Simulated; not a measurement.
# Ce4Sb2, PBE: a self-consistent calculation at fixed positions

Program: an electronic-structure code (development build), plane waves with its own PAW datasets. The cell matches entry 8100588 of the Crystallography Open Database, at 1.017 times its volume per atom.

## Input

Lengths are in Å, energies in eV and positions fractional. Keys for the starting density, mixing and convergence are left out.

```yaml
crystal:
  lattice:
    - [-2.28202702, 2.28202702, 8.9817727]
    - [2.28202702, -2.28202702, 8.9817727]
    - [2.28202702, 2.28202702, -8.9817727]
  atoms:
    - { symbol: Ce, position: [0.5, 0.0, 0.5] }
    - { symbol: Ce, position: [0.0, 0.5, 0.5] }
    - { symbol: Ce, position: [0.17903, 0.17903, 0.0] }
    - { symbol: Ce, position: [0.82097, 0.82097, 0.0] }
    - { symbol: Sb, position: [0.36247, 0.36247, 0.0] }
    - { symbol: Sb, position: [0.63753, 0.63753, 0.0] }
kpoints:
  mp_grid: { grid: [4, 4, 6], shift: [0.0, 0.0, 0.0] }
magnetization:
  spin_polarized: true
scf:
  occupations: { method: cold, width: 0.016 }
hamiltonian:
  pseudopotentials: { kind: paw }
  xc: pbe
basis:
  ecutwfc: 420
```

## Result

- Free energy: -39275.7688 eV per cell, -6545.9615 eV per atom (its zero depends on the PAW datasets)
- Energy extrapolated to zero smearing: -39275.7689 eV per cell
- Valence electrons: 78
- k-points at the start of the run: 34
- Spin: collinear
- Total spin moment of the cell: about 3.5 μB

Electrons near each atom are the smooth valence density's integral over a sphere (radii in Å: Ce 1.40, Sb 1.40). The spheres may overlap, only waves up to 11 Å⁻¹ are summed, and the values aren't ionic charges. The spin moments are the program's own, from other spheres that don't overlap.

| Atom | Electrons | Spin moment, μB |
|---|---|---|
| Ce 1 | 9.46 | 0.49 |
| Ce 2 | 9.46 | 0.49 |
| Ce 3 | 9.28 | 1.02 |
| Ce 4 | 9.28 | 1.02 |
| Sb 5 | 13.23 | -0.03 |
| Sb 6 | 13.23 | -0.03 |

Long-wave Fourier components of the smooth valence density, as its integral over the cell times exp(-iG·r), in electrons:

| h k l | d, Å | Re | Im |
|---|---|---|---|
| 1 1 -1 | 8.982 | 3.60 | 0.00 |
| 2 2 -2 | 4.491 | -10.1 | 0.00 |
| 0 1 0 | 4.423 | -8.51 | 0.00 |
| 0 1 -1 | 4.423 | -8.50 | 0.00 |
| 1 0 0 | 4.423 | -8.51 | 0.00 |
| 1 0 -1 | 4.423 | -8.50 | 0.00 |
| 1 2 -2 | 3.630 | 5.91 | 0.00 |
| 1 2 -1 | 3.630 | 5.91 | 0.00 |
| 2 1 -2 | 3.630 | 5.91 | 0.00 |
| 2 1 -1 | 3.630 | 5.91 | 0.00 |
| 0 0 1 | 3.227 | 18.9 | 0.00 |
| 1 -1 0 | 3.227 | 19.0 | 0.00 |
| 0 2 -1 | 3.037 | -17.8 | 0.00 |
| 1 1 0 | 3.037 | -17.8 | 0.00 |

This state isn't known to be the ground state. An open f shell has many self-consistent states, and a run often ends in a higher one.
